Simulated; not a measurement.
# ErPt3Ag2As4Ce2, PBE: a self-consistent calculation at fixed positions

Program: an electronic-structure code (development build), plane waves with its own PAW datasets. The cell is a stack of two films. It was generated, and needn't be a real material.

## Input

Lengths are in Å, energies in eV and positions fractional. Keys for the starting density, mixing and convergence are left out.

```yaml
crystal:
  lattice:
    - [4.101683, -0.017538, 0.001814]
    - [-0.017538, 4.053233, 0.011451]
    - [0.006763, 0.042691, 15.144213]
  atoms:
    - { symbol: Er, position: [0.736383, 0.442798, 0.199406] }
    - { symbol: Pt, position: [0.302962, 0.894957, 0.204456] }
    - { symbol: Pt, position: [0.808946, 0.979506, 0.056281] }
    - { symbol: Pt, position: [0.250416, 0.411694, 0.063] }
    - { symbol: Ag, position: [0.666094, 0.041201, 0.556228] }
    - { symbol: Ag, position: [0.13758, 0.512042, 0.559836] }
    - { symbol: As, position: [0.21459, 0.003757, 0.673806] }
    - { symbol: As, position: [0.58793, 0.549932, 0.442114] }
    - { symbol: Ce, position: [0.124544, 0.02775, 0.372114] }
    - { symbol: Ce, position: [0.664837, 0.57488, 0.745142] }
    - { symbol: As, position: [0.659991, 0.980045, 0.900544] }
    - { symbol: As, position: [0.147684, 0.552389, 0.901317] }
kpoints:
  mp_grid: { grid: [5, 5, 2], shift: [0.5, 0.5, 0.5] }
magnetization:
  spin_polarized: false
scf:
  occupations: { method: fermi_dirac }
  lower_state_search: "off"
hamiltonian:
  pseudopotentials: { kind: paw }
  xc: pbe
basis:
  ecutwfc: 420
```

## Result

- Free energy: -97417.8685 eV per cell, -8118.1557 eV per atom (its zero depends on the PAW datasets)
- Energy extrapolated to zero smearing: -97417.3449 eV per cell
- Valence electrons: 198
- k-points at the start of the run: 25
- Spin: not polarised

Electrons near each atom are the smooth valence density's integral over a sphere (radii in Å: Er 1.40, Pt 1.40, Ag 1.40, As 1.40, Ce 1.40). The spheres may overlap, only waves up to 11 Å⁻¹ are summed, and the values aren't ionic charges.

| Atom | Electrons |
|---|---|
| Er 1 | 20.20 |
| Pt 2 | 17.08 |
| Pt 3 | 16.98 |
| Pt 4 | 16.96 |
| Ag 5 | 18.22 |
| Ag 6 | 18.21 |
| As 7 | 14.22 |
| As 8 | 14.21 |
| Ce 9 | 9.40 |
| Ce 10 | 9.38 |
| As 11 | 14.06 |
| As 12 | 13.96 |

Long-wave Fourier components of the smooth valence density, as its integral over the cell times exp(-iG·r), in electrons:

| h k l | d, Å | Re | Im |
|---|---|---|---|
| 0 0 1 | 15.144 | 4.71 | -8.77 |
| 0 0 2 | 7.572 | 21.1 | -33.4 |
| 0 0 3 | 5.048 | -22.3 | 20.0 |
| 1 0 0 | 4.102 | -4.31 | 1.02 |
| 0 1 0 | 4.053 | -2.05 | 4.87 |
| 1 0 1 | 3.960 | 12.1 | 6.98 |
| 1 0 -1 | 3.958 | 0.82 | -1.83 |
| 0 1 1 | 3.921 | -2.98 | 8.13 |
| 0 1 -1 | 3.910 | 5.61 | -8.64 |
| 0 0 4 | 3.786 | -5.29 | 9.44 |
| 1 0 2 | 3.608 | -2.45 | -0.40 |
| 1 0 -2 | 3.605 | 10.4 | 9.39 |
| 0 1 2 | 3.582 | -14.1 | -11.4 |
| 0 1 -2 | 3.565 | 7.06 | -0.02 |

This state isn't known to be the ground state.
